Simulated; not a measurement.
# Co2As2, r2SCAN +U: a self-consistent calculation at fixed positions

Program: an electronic-structure code (development build), plane waves with its own PAW datasets. The cell is a known structure type with other elements put in, at an estimated volume. It was generated, and needn't be a real material.

## Input

Lengths are in Å, energies in eV and positions fractional. Keys for the starting density, mixing and convergence are left out.

```yaml
crystal:
  lattice:
    - [5.00739068, 2.50369534, 2.50369534]
    - [2.50369534, 5.00739068, 2.50369534]
    - [2.50369534, 2.50369534, 5.00739068]
  atoms:
    - { symbol: Co, position: [0.0, 0.0, 0.0], spin: 4.0 }
    - { symbol: Co, position: [0.5, 0.5, 0.5], spin: -4.0 }
    - { symbol: As, position: [0.25, 0.25, 0.25] }
    - { symbol: As, position: [0.75, 0.75, 0.75] }
kpoints:
  mp_grid: { grid: [6, 6, 6], shift: [0.0, 0.0, 0.0] }
magnetization:
  spin_polarized: true
scf:
  occupations: { method: fermi_dirac }
hamiltonian:
  pseudopotentials: { kind: paw }
  xc: r2scan
  hubbard:
    projectors: all-electron-ortho-atomic
    sites: [{ species: Co, l: d, u_eff: 6.9 }]
basis:
  ecutwfc: 500
```

## Result

- Free energy: -19986.6880 eV per cell, -4996.6720 eV per atom (its zero depends on the PAW datasets)
- Energy extrapolated to zero smearing: -19986.6612 eV per cell
- Valence electrons: 64
- k-points at the start of the run: 112 (the crystal's symmetry wasn't imposed)
- Spin: collinear
- Total spin moment of the cell: about 0.0 μB

Electrons near each atom are the smooth valence density's integral over a sphere (radii in Å: Co 1.39, As 1.40). The spheres may overlap, only waves up to 11 Å⁻¹ are summed, and the values aren't ionic charges. The spin moments are the program's own, from other spheres that don't overlap.

| Atom | Electrons | Spin moment, μB |
|---|---|---|
| Co 1 | 16.62 | 1.99 |
| Co 2 | 16.62 | -1.99 |
| As 3 | 14.25 | 0.00 |
| As 4 | 14.25 | 0.00 |

Long-wave Fourier components of the smooth valence density, as the integral over the cell of the density times exp(-iG·r), in electrons:

| h k l | d, Å | Re | Im |
|---|---|---|---|
| 0 1 1 | 2.891 | 5.10 | 0.00 |
| 1 0 1 | 2.891 | 5.09 | 0.00 |
| 1 1 0 | 2.891 | 5.10 | 0.00 |
| 2 2 2 | 2.891 | 5.12 | 0.00 |
| 1 1 2 | 2.504 | 40.3 | 0.00 |
| 1 2 1 | 2.504 | 40.3 | 0.00 |
| 2 1 1 | 2.504 | 40.3 | 0.00 |
| 2 2 3 | 1.927 | -0.03 | 0.00 |
| 3 2 2 | 1.927 | 0.03 | 0.00 |
| 1 0 -1 | 1.770 | 29.7 | 0.00 |
| 1 -1 0 | 1.770 | 29.7 | 0.00 |
| 2 3 3 | 1.770 | 29.8 | 0.00 |
| 0 1 -1 | 1.770 | 29.7 | 0.00 |
| 3 3 2 | 1.770 | 29.8 | 0.00 |

A later search on this cell and these settings reached a lower state, so the state above isn't the ground state.
